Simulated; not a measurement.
# Pt2Mo, r2SCAN: a self-consistent calculation at fixed positions

Program: an electronic-structure code (development build), plane waves with its own PAW datasets. The cell is strained, with displaced atoms. It was generated, and needn't be a real material.

## Input

Lengths are in Å, energies in eV and positions fractional. Keys for the starting density, mixing and convergence are left out.

```yaml
crystal:
  lattice:
    - [0.038576, -0.008291, 3.986614]
    - [2.789172, 0.036987, 0.027086]
    - [1.430786, 4.132718, -1.988498]
  atoms:
    - { symbol: Pt, position: [0.3906, 0.677035, 0.728049] }
    - { symbol: Pt, position: [0.649321, 0.296151, 0.307504] }
    - { symbol: Mo, position: [0.007422, 0.950202, 0.020163] }
kpoints:
  mp_grid: { grid: [5, 7, 5], shift: [0.0, 0.0, 0.5] }
magnetization:
  spin_polarized: false
scf:
  occupations: { method: fermi_dirac }
  lower_state_search: "off"
hamiltonian:
  pseudopotentials: { kind: paw }
  xc: r2scan
basis:
  ecutwfc: 500
```

## Result

- Free energy: -30041.3891 eV per cell, -10013.7964 eV per atom (its zero depends on the PAW datasets)
- Energy extrapolated to zero smearing: -30041.3559 eV per cell
- Valence electrons: 50
- k-points at the start of the run: 88
- Spin: not polarised

Electrons near each atom are the smooth valence density's integral over a sphere (radii in Å: Pt 1.40, Mo 1.40). The spheres may overlap, only waves up to 11 Å⁻¹ are summed, and the values aren't ionic charges.

| Atom | Electrons |
|---|---|
| Pt 1 | 17.35 |
| Pt 2 | 17.34 |
| Mo 3 | 12.80 |

Long-wave Fourier components of the smooth valence density, as its integral over the cell times exp(-iG·r), in electrons:

| h k l | d, Å | Re | Im |
|---|---|---|---|
| 0 0 1 | 4.109 | 3.21 | -0.51 |
| 1 0 -1 | 3.593 | -4.37 | 0.92 |
| 1 0 0 | 3.580 | -8.06 | 1.74 |
| 0 1 1 | 2.662 | -9.04 | 1.67 |
| 0 1 0 | 2.619 | -0.68 | 1.44 |
| 1 1 0 | 2.306 | 20.0 | 0.82 |
| 1 -1 -1 | 2.264 | 20.3 | -2.71 |
| 1 0 -2 | 2.262 | 19.9 | 2.54 |
| 1 0 1 | 2.253 | 18.3 | -4.07 |
| 0 0 2 | 2.054 | -7.09 | 1.47 |
| 1 1 1 | 2.028 | 6.12 | 0.35 |
| 1 -1 -2 | 2.004 | 3.53 | -0.47 |
| 1 1 -1 | 1.994 | -3.49 | 1.13 |
| 2 0 -1 | 1.993 | 16.5 | -1.58 |

This state isn't known to be the ground state.
